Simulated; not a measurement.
# Fe2Nb2O8, PBE +U: a self-consistent calculation at fixed positions

Program: an electronic-structure code (development build), plane waves with its own PAW datasets. The cell matches entry 2002235 of the Crystallography Open Database, at 1.028 times its volume per atom.

## Input

Lengths are in Å, energies in eV and positions fractional. Keys for the starting density, mixing and convergence are left out.

```yaml
crystal:
  lattice:
    - [5.03806282, 0.0, 0.0]
    - [0.0, 5.65873762, 0.0]
    - [-0.00490484, 0.0, 4.67978712]
  atoms:
    - { symbol: Fe, position: [0.25, 0.6687, 0.5] }
    - { symbol: Fe, position: [0.75, 0.3313, 0.5] }
    - { symbol: Nb, position: [0.25, 0.1824, 0.0] }
    - { symbol: Nb, position: [0.75, 0.8176, 0.0] }
    - { symbol: O, position: [0.919, 0.116, 0.767] }
    - { symbol: O, position: [0.581, 0.116, 0.233] }
    - { symbol: O, position: [0.081, 0.884, 0.233] }
    - { symbol: O, position: [0.419, 0.884, 0.767] }
    - { symbol: O, position: [0.418, 0.384, 0.738] }
    - { symbol: O, position: [0.082, 0.384, 0.262] }
    - { symbol: O, position: [0.582, 0.616, 0.262] }
    - { symbol: O, position: [0.918, 0.616, 0.738] }
kpoints:
  mp_grid: { grid: [4, 3, 4], shift: [0.5, 0.5, 0.0] }
magnetization:
  spin_polarized: true
scf:
  occupations: { method: fermi_dirac }
hamiltonian:
  pseudopotentials: { kind: paw }
  xc: pbe
  hubbard:
    projectors: all-electron-ortho-atomic
    sites:
      - { species: Fe, l: d, u: 5.71, j: 0.78 }
      - { species: Nb, l: d, u: 4.43, j: 0.58 }
basis:
  ecutwfc: 420
```

## Result

- Free energy: -22598.0001 eV per cell, -1883.1667 eV per atom (its zero depends on the PAW datasets)
- Energy extrapolated to zero smearing: -22598.0001 eV per cell
- Valence electrons: 106
- k-points at the start of the run: 24 (the crystal's symmetry wasn't imposed)
- Spin: collinear
- Total spin moment of the cell: about 0.0 μB

Electrons near each atom are the smooth valence density's integral over a sphere (radii in Å: Fe 1.40, Nb 1.40, O 0.95). The spheres may overlap, only waves up to 11 Å⁻¹ are summed, and the values aren't ionic charges. The spin moments are the program's own, from other spheres that don't overlap.

| Atom | Electrons | Spin moment, μB |
|---|---|---|
| Fe 1 | 15.64 | 3.90 |
| Fe 2 | 15.64 | -3.90 |
| Nb 3 | 11.89 | -0.01 |
| Nb 4 | 11.89 | 0.01 |
| O 5 | 5.77 | -0.09 |
| O 6 | 5.77 | -0.09 |
| O 7 | 5.77 | 0.09 |
| O 8 | 5.77 | 0.09 |
| O 9 | 5.79 | -0.02 |
| O 10 | 5.79 | -0.02 |
| O 11 | 5.79 | 0.02 |
| O 12 | 5.79 | 0.02 |

Long-wave Fourier components of the smooth valence density, as its integral over the cell times exp(-iG·r), in electrons:

| h k l | d, Å | Re | Im |
|---|---|---|---|
| 0 1 0 | 5.659 | -5.22 | 0.00 |
| 0 0 1 | 4.680 | -7.35 | 0.00 |
| 1 1 0 | 3.763 | 6.79 | 0.00 |
| 1 -1 0 | 3.763 | -6.79 | 0.00 |
| 0 1 1 | 3.606 | 20.9 | 0.00 |
| 0 1 -1 | 3.606 | 20.9 | 0.00 |
| 1 1 -1 | 2.934 | -29.7 | 0.00 |
| 1 -1 -1 | 2.934 | 29.7 | 0.00 |
| 1 1 1 | 2.931 | -29.6 | 0.00 |
| 1 -1 1 | 2.931 | 29.6 | 0.00 |
| 0 2 0 | 2.829 | -15.5 | 0.00 |
| 2 0 0 | 2.519 | -14.2 | 0.00 |
| 1 2 0 | 2.467 | -9.58 | 0.00 |
| 1 -2 0 | 2.467 | 9.58 | 0.00 |

This state isn't known to be the ground state.
